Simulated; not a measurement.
# Ba2Zn2S2O2, r2SCAN: a self-consistent calculation at fixed positions

Program: an electronic-structure code (development build), plane waves with its own PAW datasets. The cell matches entry 4310117 of the Crystallography Open Database, at 1.043 times its volume per atom.

## Input

Lengths are in Å, energies in eV and positions fractional. Keys for the starting density, mixing and convergence are left out.

```yaml
crystal:
  lattice:
    - [4.017546, 0.0, 0.0]
    - [2.008773, -6.51732, 0.0]
    - [0.0, 0.0, -6.203422]
  atoms:
    - { symbol: Ba, position: [0.39205, 0.2159, 0.75] }
    - { symbol: Ba, position: [0.60795, 0.7841, 0.25] }
    - { symbol: Zn, position: [0.09778, 0.80444, 0.75] }
    - { symbol: Zn, position: [0.90222, 0.19556, 0.25] }
    - { symbol: S, position: [0.69394, 0.61212, 0.75] }
    - { symbol: S, position: [0.30606, 0.38788, 0.25] }
    - { symbol: O, position: [0.0, 0.0, 0.0] }
    - { symbol: O, position: [0.0, 0.0, 0.5] }
kpoints:
  mp_grid: { grid: [5, 3, 3], shift: [0.0, 0.5, 0.5] }
magnetization:
  spin_polarized: false
scf:
  occupations: { method: fermi_dirac }
  lower_state_search: "off"
hamiltonian:
  pseudopotentials: { kind: paw }
  xc: r2scan
total_charge: 1
basis:
  ecutwfc: 500
```

## Result

- Free energy: -21547.0744 eV per cell, -2693.3843 eV per atom (its zero depends on the PAW datasets)
- Energy extrapolated to zero smearing: -21546.9900 eV per cell
- Valence electrons: 67
- k-points at the start of the run: 16
- Spin: not polarised

Electrons near each atom are the smooth valence density's integral over a sphere (radii in Å: Ba 1.40, Zn 1.40, S 1.32, O 0.95). The spheres may overlap, only waves up to 11 Å⁻¹ are summed, and the values aren't ionic charges.

| Atom | Electrons |
|---|---|
| Ba 1 | 7.32 |
| Ba 2 | 7.32 |
| Zn 3 | 11.44 |
| Zn 4 | 11.44 |
| S 5 | 5.27 |
| S 6 | 5.27 |
| O 7 | 5.61 |
| O 8 | 5.61 |

Long-wave Fourier components of the smooth valence density, as its integral over the cell times exp(-iG·r), in electrons:

| h k l | d, Å | Re | Im |
|---|---|---|---|
| 0 1 0 | 6.517 | 14.3 | 0.00 |
| 0 1 1 | 4.493 | -12.7 | 0.00 |
| 0 1 -1 | 4.493 | 12.7 | 0.00 |
| 1 0 0 | 3.839 | 15.4 | 0.00 |
| 1 1 0 | 3.839 | 15.4 | 0.00 |
| 1 0 1 | 3.265 | 9.35 | 0.00 |
| 1 0 -1 | 3.265 | -9.35 | 0.00 |
| 1 1 1 | 3.265 | -9.35 | 0.00 |
| 1 1 -1 | 3.265 | 9.35 | 0.00 |
| 0 2 0 | 3.259 | -10.2 | 0.00 |
| 0 0 2 | 3.102 | -20.5 | 0.00 |
| 1 2 0 | 2.950 | 11.9 | 0.00 |
| 1 -1 0 | 2.950 | 11.9 | 0.00 |
| 0 2 1 | 2.885 | -2.82 | 0.00 |

This state isn't known to be the ground state.
